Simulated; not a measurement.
# P2Rb6, a composed functional: a self-consistent calculation at fixed positions

Program: an electronic-structure code (development build), plane waves with its own PAW datasets. The cell is a known structure type with other elements put in, then strained and with its atoms displaced. It was generated, and needn't be a real material.

## Input

Lengths are in Å, energies in eV and positions fractional. Keys for the starting density, mixing and convergence are left out.

```yaml
crystal:
  lattice:
    - [2.986504, 5.196997, 0.002765]
    - [-3.00309, 5.206573, 0.003063]
    - [-0.000526, 0.005943, 10.574152]
  atoms:
    - { symbol: P, position: [0.304896, 0.381291, 0.246102] }
    - { symbol: P, position: [0.670471, 0.615999, 0.732402] }
    - { symbol: Rb, position: [0.312813, 0.33213, 0.591494] }
    - { symbol: Rb, position: [0.684867, 0.729293, 0.120877] }
    - { symbol: Rb, position: [0.337453, 0.356716, 0.904844] }
    - { symbol: Rb, position: [0.693075, 0.674462, 0.452597] }
    - { symbol: Rb, position: [0.015164, 0.042961, 0.241182] }
    - { symbol: Rb, position: [0.014364, 0.011871, 0.717316] }
kpoints:
  mp_grid: { grid: [2, 2, 1], shift: [0, 0, 0] }
magnetization:
  spin_polarized: false
scf:
  occupations: { method: fermi_dirac }
hamiltonian:
  pseudopotentials: { kind: paw }
  xc:
    exchange: pbe
    correlation: pbe
    exx: { coeff: 0.493, omega: 0.246 }
basis:
  ecutwfc: 420
```

## Result

The hybrid ran on the mesh above. Its free energy and density were then corrected to a 4×4×2 mesh, by adding the change that a PBE run showed between the two meshes.

- Free energy: -21147.1397 eV per cell, -2643.3925 eV per atom (its zero depends on the PAW datasets)
- Valence electrons: 64
- k-points at the start of the run: 4
- Spin: not polarised

Electrons near each atom are the smooth valence density's integral over a sphere (radii in Å: P 1.39, Rb 1.40). The spheres may overlap, only waves up to 11 Å⁻¹ are summed, and the values aren't ionic charges.

| Atom | Electrons |
|---|---|
| P 1 | 4.19 |
| P 2 | 4.26 |
| Rb 3 | 7.48 |
| Rb 4 | 7.47 |
| Rb 5 | 7.47 |
| Rb 6 | 7.50 |
| Rb 7 | 7.49 |
| Rb 8 | 7.50 |

Long-wave Fourier components of the smooth valence density, as its integral over the cell times exp(-iG·r), in electrons:

| h k l | d, Å | Re | Im |
|---|---|---|---|
| 0 0 1 | 10.574 | -3.65 | 0.79 |
| 0 0 2 | 5.287 | -10.2 | -7.28 |
| 1 1 0 | 5.202 | -6.44 | -0.53 |
| 0 1 0 | 5.198 | -4.55 | -0.76 |
| 1 0 0 | 5.184 | -1.32 | -0.93 |
| 1 1 1 | 4.670 | -2.95 | 5.71 |
| 0 1 1 | 4.666 | 6.13 | -3.06 |
| 1 1 -1 | 4.665 | 4.33 | 0.89 |
| 0 1 -1 | 4.664 | -4.52 | 1.75 |
| 1 0 1 | 4.655 | 3.78 | -2.77 |
| 1 0 -1 | 4.654 | -6.07 | 0.07 |
| 1 1 2 | 3.710 | -15.5 | 4.17 |
| 0 1 2 | 3.708 | -8.05 | -0.91 |
| 1 1 -2 | 3.706 | -10.8 | 1.56 |

This state isn't known to be the ground state.
